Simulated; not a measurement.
# Re2Pb2Cl2O8, PBE: a self-consistent calculation at fixed positions

Program: an electronic-structure code (development build), plane waves with its own PAW datasets. The cell is disordered. It was generated, and needn't be a real material.

## Input

Lengths are in Å, energies in eV and positions fractional. Keys for the starting density, mixing and convergence are left out.

```yaml
crystal:
  lattice:
    - [7.102167, 1.089848, -0.449323]
    - [0.060856, 6.040376, 0.749167]
    - [-0.338441, -0.225986, 6.402183]
  atoms:
    - { symbol: Re, position: [0.07898, 0.110874, 0.137723] }
    - { symbol: Re, position: [0.549174, 0.410266, 0.958836] }
    - { symbol: Pb, position: [0.585109, 0.078678, 0.430001] }
    - { symbol: Pb, position: [0.932401, 0.513189, 0.713993] }
    - { symbol: Cl, position: [0.004726, 0.02432, 0.615133] }
    - { symbol: Cl, position: [0.749325, 0.872782, 0.967073] }
    - { symbol: O, position: [0.408655, 0.898284, 0.989975] }
    - { symbol: O, position: [0.620432, 0.531406, 0.374144] }
    - { symbol: O, position: [0.312262, 0.773945, 0.693243] }
    - { symbol: O, position: [0.287537, 0.320568, 0.623107] }
    - { symbol: O, position: [0.934736, 0.734079, 0.313711] }
    - { symbol: O, position: [0.29789, 0.435704, 0.267093] }
    - { symbol: O, position: [0.195745, 0.677971, 0.989863] }
    - { symbol: O, position: [0.351348, 0.758222, 0.362076] }
kpoints:
  mp_grid: { grid: [3, 3, 3], shift: [0.0, 0.0, 0.0] }
magnetization:
  spin_polarized: false
scf:
  occupations: { method: fermi_dirac }
  lower_state_search: "off"
hamiltonian:
  pseudopotentials: { kind: paw }
  xc: pbe
basis:
  ecutwfc: 420
```

## Result

- Free energy: -52204.4727 eV per cell, -3728.8909 eV per atom (its zero depends on the PAW datasets)
- Energy extrapolated to zero smearing: -52204.0653 eV per cell
- Valence electrons: 120
- k-points at the start of the run: 14
- Spin: not polarised

Electrons near each atom are the smooth valence density's integral over a sphere (radii in Å: Re 1.40, Pb 1.40, Cl 1.28, O 0.95). The spheres may overlap, only waves up to 11 Å⁻¹ are summed, and the values aren't ionic charges.

| Atom | Electrons |
|---|---|
| Re 1 | 12.68 |
| Re 2 | 12.69 |
| Pb 3 | 11.67 |
| Pb 4 | 11.69 |
| Cl 5 | 6.03 |
| Cl 6 | 5.99 |
| O 7 | 5.17 |
| O 8 | 5.23 |
| O 9 | 5.13 |
| O 10 | 5.22 |
| O 11 | 5.21 |
| O 12 | 5.15 |
| O 13 | 5.18 |
| O 14 | 5.14 |

Long-wave Fourier components of the smooth valence density, as its integral over the cell times exp(-iG·r), in electrons:

| h k l | d, Å | Re | Im |
|---|---|---|---|
| 1 0 0 | 7.050 | -4.54 | -8.26 |
| 0 0 1 | 6.332 | 3.40 | -3.99 |
| 0 1 0 | 5.981 | -2.92 | 2.96 |
| 1 0 -1 | 5.063 | 2.89 | -8.78 |
| 1 1 0 | 4.984 | 7.72 | 2.14 |
| 0 1 1 | 4.602 | -3.62 | -8.91 |
| 1 0 1 | 4.423 | -2.56 | 2.16 |
| 1 -1 0 | 4.230 | 2.33 | -4.15 |
| 0 1 -1 | 4.132 | -0.75 | 11.0 |
| 1 1 -1 | 3.927 | 8.54 | -0.88 |
| 1 1 1 | 3.905 | 13.4 | -11.5 |
| 1 -1 -1 | 3.804 | 4.82 | 10.5 |
| 2 0 0 | 3.525 | 11.3 | -1.72 |
| 1 -1 1 | 3.287 | 11.6 | -12.4 |

This state isn't known to be the ground state.
